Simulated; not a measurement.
# VPd2, r2SCAN: a self-consistent calculation at fixed positions

Program: an electronic-structure code (development build), plane waves with its own PAW datasets. The cell is strained, with displaced atoms. It was generated, and needn't be a real material.

## Input

Lengths are in Å, energies in eV and positions fractional. Keys for the starting density, mixing and convergence are left out.

```yaml
crystal:
  lattice:
    - [0.037152, -0.000973, 3.758888]
    - [2.66452, -0.056704, 0.027238]
    - [1.228628, 4.078237, -1.866895]
  atoms:
    - { symbol: V, position: [0.012708, 0.990954, 0.036101] }
    - { symbol: Pd, position: [0.33813, 0.606091, 0.697623] }
    - { symbol: Pd, position: [0.664344, 0.379193, 0.31429] }
kpoints:
  mp_grid: { grid: [5, 7, 5], shift: [0.0, 0.5, 0.5] }
magnetization:
  spin_polarized: false
scf:
  occupations: { method: fermi_dirac }
  lower_state_search: "off"
hamiltonian:
  pseudopotentials: { kind: paw }
  xc: r2scan
basis:
  ecutwfc: 500
```

## Result

- Free energy: -16889.1348 eV per cell, -5629.7116 eV per atom (its zero depends on the PAW datasets)
- Energy extrapolated to zero smearing: -16889.0976 eV per cell
- Valence electrons: 49
- k-points at the start of the run: 88
- Spin: not polarised

Electrons near each atom are the smooth valence density's integral over a sphere (radii in Å: V 1.40, Pd 1.40). The spheres may overlap, only waves up to 11 Å⁻¹ are summed, and the values aren't ionic charges.

| Atom | Electrons |
|---|---|
| V 1 | 12.37 |
| Pd 2 | 17.62 |
| Pd 3 | 17.70 |

Long-wave Fourier components of the smooth valence density, as the integral over the cell of the density times exp(-iG·r), in electrons:

| h k l | d, Å | Re | Im |
|---|---|---|---|
| 0 0 1 | 4.103 | -0.33 | -1.87 |
| 1 0 0 | 3.417 | -4.25 | -0.63 |
| 1 0 -1 | 3.417 | -6.69 | 0.88 |
| 0 1 0 | 2.564 | -8.03 | -0.28 |
| 0 1 1 | 2.502 | 0.30 | -1.27 |
| 1 0 1 | 2.212 | 22.7 | -2.67 |
| 1 0 -2 | 2.212 | 22.1 | 3.41 |
| 1 1 0 | 2.193 | 22.2 | 0.47 |
| 1 -1 -1 | 2.152 | 22.1 | 0.28 |
| 0 0 2 | 2.052 | -6.14 | -1.75 |
| 1 1 -1 | 1.963 | 4.61 | 1.06 |
| 0 1 -1 | 1.949 | 17.6 | 2.56 |
| 1 -1 0 | 1.933 | 3.01 | -0.61 |
| 1 1 1 | 1.907 | -3.43 | -1.34 |

This state isn't known to be the ground state.
